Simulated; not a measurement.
# Re4Se2, PBE: a self-consistent calculation at fixed positions

Program: an electronic-structure code (development build), plane waves with its own PAW datasets. The cell is disordered. It was generated, and needn't be a real material.

## Input

Lengths are in Å, energies in eV and positions fractional. Keys for the starting density, mixing and convergence are left out.

```yaml
crystal:
  lattice:
    - [5.825723, -0.409334, 1.344669]
    - [0.620489, 4.842765, -0.061139]
    - [-0.779002, 1.479686, 5.607134]
  atoms:
    - { symbol: Re, position: [0.593331, 0.127032, 0.15989] }
    - { symbol: Re, position: [0.446364, 0.545865, 0.497203] }
    - { symbol: Re, position: [0.934398, 0.522342, 0.693383] }
    - { symbol: Re, position: [0.253821, 0.970366, 0.814127] }
    - { symbol: Se, position: [0.06826, 0.064712, 0.339087] }
    - { symbol: Se, position: [0.879963, 0.603301, 0.182123] }
kpoints:
  mp_grid: { grid: [3, 4, 3], shift: [0.5, 0.0, 0.0] }
magnetization:
  spin_polarized: false
scf:
  occupations: { method: fermi_dirac }
  lower_state_search: "off"
hamiltonian:
  pseudopotentials: { kind: paw }
  xc: pbe
basis:
  ecutwfc: 420
```

## Result

- Free energy: -54393.3030 eV per cell, -9065.5505 eV per atom (its zero depends on the PAW datasets)
- Energy extrapolated to zero smearing: -54393.1014 eV per cell
- Valence electrons: 92
- k-points at the start of the run: 19
- Spin: not polarised

Electrons near each atom are the smooth valence density's integral over a sphere (radii in Å: Re 1.40, Se 1.40). The spheres may overlap, only waves up to 11 Å⁻¹ are summed, and the values aren't ionic charges.

| Atom | Electrons |
|---|---|
| Re 1 | 12.94 |
| Re 2 | 12.91 |
| Re 3 | 12.95 |
| Re 4 | 12.91 |
| Se 5 | 14.67 |
| Se 6 | 14.75 |

Long-wave Fourier components of the smooth valence density, as its integral over the cell times exp(-iG·r), in electrons:

| h k l | d, Å | Re | Im |
|---|---|---|---|
| 1 0 0 | 5.974 | 12.1 | -0.92 |
| 0 0 1 | 5.696 | -6.89 | -12.3 |
| 0 1 0 | 4.757 | -1.42 | 1.52 |
| 1 0 1 | 4.247 | 13.8 | 5.88 |
| 0 1 1 | 4.123 | 4.66 | -8.00 |
| 1 0 -1 | 4.008 | -14.4 | 9.17 |
| 1 1 0 | 3.794 | -3.93 | -12.6 |
| 1 -1 0 | 3.653 | -1.88 | -23.0 |
| 1 1 1 | 3.520 | -5.54 | 4.11 |
| 0 1 -1 | 3.312 | 14.6 | 5.43 |
| 1 -1 -1 | 3.279 | -17.0 | -2.93 |
| 2 0 0 | 2.987 | 14.6 | 6.35 |
| 1 -1 1 | 2.905 | -15.2 | -19.9 |
| 1 1 -1 | 2.888 | -21.3 | 6.32 |

This state isn't known to be the ground state.
